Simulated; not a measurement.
# Br4Se4Sb4, r2SCAN: a self-consistent calculation at fixed positions

Program: an electronic-structure code (development build), plane waves with its own PAW datasets. The cell is a known structure type with other elements put in, at an estimated volume. It was generated, and needn't be a real material.

## Input

Lengths are in Å, energies in eV and positions fractional. Keys for the starting density, mixing and convergence are left out.

```yaml
crystal:
  lattice:
    - [8.450779, 0.0, 0.0]
    - [0.0, 10.023546, 0.0]
    - [0.0, 0.0, 4.065219]
  atoms:
    - { symbol: Br, position: [0.5132, 0.8232, 0.25] }
    - { symbol: Br, position: [0.4868, 0.1768, 0.75] }
    - { symbol: Br, position: [0.0132, 0.6768, 0.25] }
    - { symbol: Br, position: [0.9868, 0.3232, 0.75] }
    - { symbol: Se, position: [0.837, 0.0482, 0.25] }
    - { symbol: Se, position: [0.163, 0.9518, 0.75] }
    - { symbol: Se, position: [0.337, 0.4518, 0.25] }
    - { symbol: Se, position: [0.663, 0.5482, 0.75] }
    - { symbol: Sb, position: [0.1231, 0.1321, 0.25] }
    - { symbol: Sb, position: [0.8769, 0.8679, 0.75] }
    - { symbol: Sb, position: [0.6231, 0.3679, 0.25] }
    - { symbol: Sb, position: [0.3769, 0.6321, 0.75] }
kpoints:
  mp_grid: { grid: [2, 2, 5], shift: [0.5, 0.5, 0.5] }
magnetization:
  spin_polarized: false
scf:
  occupations: { method: fermi_dirac }
  lower_state_search: "off"
hamiltonian:
  pseudopotentials: { kind: paw }
  xc: r2scan
total_charge: -1
basis:
  ecutwfc: 500
```

## Result

- Free energy: -59078.1940 eV per cell, -4923.1828 eV per atom (its zero depends on the PAW datasets)
- Energy extrapolated to zero smearing: -59078.1260 eV per cell
- Valence electrons: 153
- k-points at the start of the run: 3
- Spin: not polarised

Electrons near each atom are the smooth valence density's integral over a sphere (radii in Å: Br 1.40, Se 1.40, Sb 1.40). The spheres may overlap, only waves up to 11 Å⁻¹ are summed, and the values aren't ionic charges.

| Atom | Electrons |
|---|---|
| Br 1 | 6.07 |
| Br 2 | 6.07 |
| Br 3 | 6.07 |
| Br 4 | 6.07 |
| Se 5 | 15.09 |
| Se 6 | 15.09 |
| Se 7 | 15.09 |
| Se 8 | 15.09 |
| Sb 9 | 12.97 |
| Sb 10 | 12.97 |
| Sb 11 | 12.97 |
| Sb 12 | 12.97 |

Long-wave Fourier components of the smooth valence density, as its integral over the cell times exp(-iG·r), in electrons:

| h k l | d, Å | Re | Im |
|---|---|---|---|
| 1 1 0 | 6.461 | 43.4 | 0.00 |
| 1 -1 0 | 6.461 | 43.4 | 0.00 |
| 0 2 0 | 5.012 | 28.3 | 0.00 |
| 1 2 0 | 4.311 | -6.68 | 0.00 |
| 1 -2 0 | 4.311 | 6.68 | 0.00 |
| 2 0 0 | 4.225 | -4.88 | 0.00 |
| 2 1 0 | 3.894 | -15.3 | 0.00 |
| 2 -1 0 | 3.894 | 15.3 | 0.00 |
| 0 1 1 | 3.767 | -30.7 | 0.00 |
| 0 1 -1 | 3.767 | 30.7 | 0.00 |
| 1 1 1 | 3.441 | 20.6 | 0.00 |
| 1 1 -1 | 3.441 | -20.6 | 0.00 |
| 1 -1 1 | 3.441 | 20.6 | 0.00 |
| 1 -1 -1 | 3.441 | -20.6 | 0.00 |

This state isn't known to be the ground state.
